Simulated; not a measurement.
# RuSr2H6Au, a composed functional: a self-consistent calculation at fixed positions

Program: an electronic-structure code (development build), plane waves with its own PAW datasets. The cell is a crystal's, with a point defect. It was generated, and needn't be a real material.

## Input

Lengths are in Å, energies in eV and positions fractional. Keys for the starting density, mixing and convergence are left out.

```yaml
crystal:
  lattice:
    - [-0.163544, 3.847274, 3.928325]
    - [3.703455, -0.089609, 3.854389]
    - [3.777323, 3.847207, -0.163477]
  atoms:
    - { symbol: Ru, position: [0.011235, 0.013647, 0.971099] }
    - { symbol: Sr, position: [0.253923, 0.28986, 0.228324] }
    - { symbol: Sr, position: [0.763196, 0.737924, 0.746646] }
    - { symbol: H, position: [0.753065, 0.230874, 0.247713] }
    - { symbol: H, position: [0.200627, 0.781458, 0.216815] }
    - { symbol: H, position: [0.179377, 0.784665, 0.796899] }
    - { symbol: H, position: [0.796416, 0.213376, 0.757963] }
    - { symbol: H, position: [0.223516, 0.238715, 0.762548] }
    - { symbol: H, position: [0.756107, 0.78806, 0.209909] }
    - { symbol: Au, position: [0.432246, 0.595145, 0.492435] }
kpoints:
  mp_grid: { grid: [4, 4, 4], shift: [0.5, 0.0, 0.5] }
magnetization:
  spin_polarized: false
scf:
  occupations: { method: methfessel_paxton, width: 0.1278 }
  lower_state_search: "off"
hamiltonian:
  pseudopotentials: { kind: paw }
  xc: { exchange: r2scan, correlation: pbe }
basis:
  ecutwfc: 500
```

## Result

- Free energy: -26261.7271 eV per cell, -2626.1727 eV per atom (its zero depends on the PAW datasets)
- Energy extrapolated to zero smearing: -26261.7272 eV per cell
- Valence electrons: 61
- k-points at the start of the run: 32
- Spin: not polarised

Electrons near each atom are the smooth valence density's integral over a sphere (radii in Å: Ru 1.40, Sr 1.40, H 0.66, Au 1.40). The spheres may overlap, only waves up to 11 Å⁻¹ are summed, and the values aren't ionic charges.

| Atom | Electrons |
|---|---|
| Ru 1 | 15.66 |
| Sr 2 | 8.04 |
| Sr 3 | 8.04 |
| H 4 | 0.63 |
| H 5 | 0.71 |
| H 6 | 0.79 |
| H 7 | 0.71 |
| H 8 | 0.68 |
| H 9 | 0.65 |
| Au 10 | 17.90 |

Long-wave Fourier components of the smooth valence density, as its integral over the cell times exp(-iG·r), in electrons:

| h k l | d, Å | Re | Im |
|---|---|---|---|
| 1 0 0 | 4.588 | 0.38 | -7.14 |
| 0 0 1 | 4.584 | -1.09 | 1.69 |
| 0 1 0 | 4.472 | -1.06 | 7.56 |
| 1 1 1 | 4.336 | -0.62 | 2.17 |
| 1 1 0 | 3.967 | 15.7 | -2.30 |
| 1 0 1 | 3.890 | 14.1 | 7.73 |
| 0 1 1 | 3.816 | 13.5 | -5.65 |
| 1 0 -1 | 2.838 | 26.7 | 0.19 |
| 0 1 -1 | 2.811 | 24.6 | -10.0 |
| 1 -1 0 | 2.758 | 21.6 | 9.57 |
| 2 1 1 | 2.745 | 26.2 | 1.86 |
| 1 1 2 | 2.692 | 25.9 | 1.23 |
| 1 2 1 | 2.670 | 22.8 | -8.40 |
| 1 1 -1 | 2.432 | -3.51 | -0.07 |

This state isn't known to be the ground state.
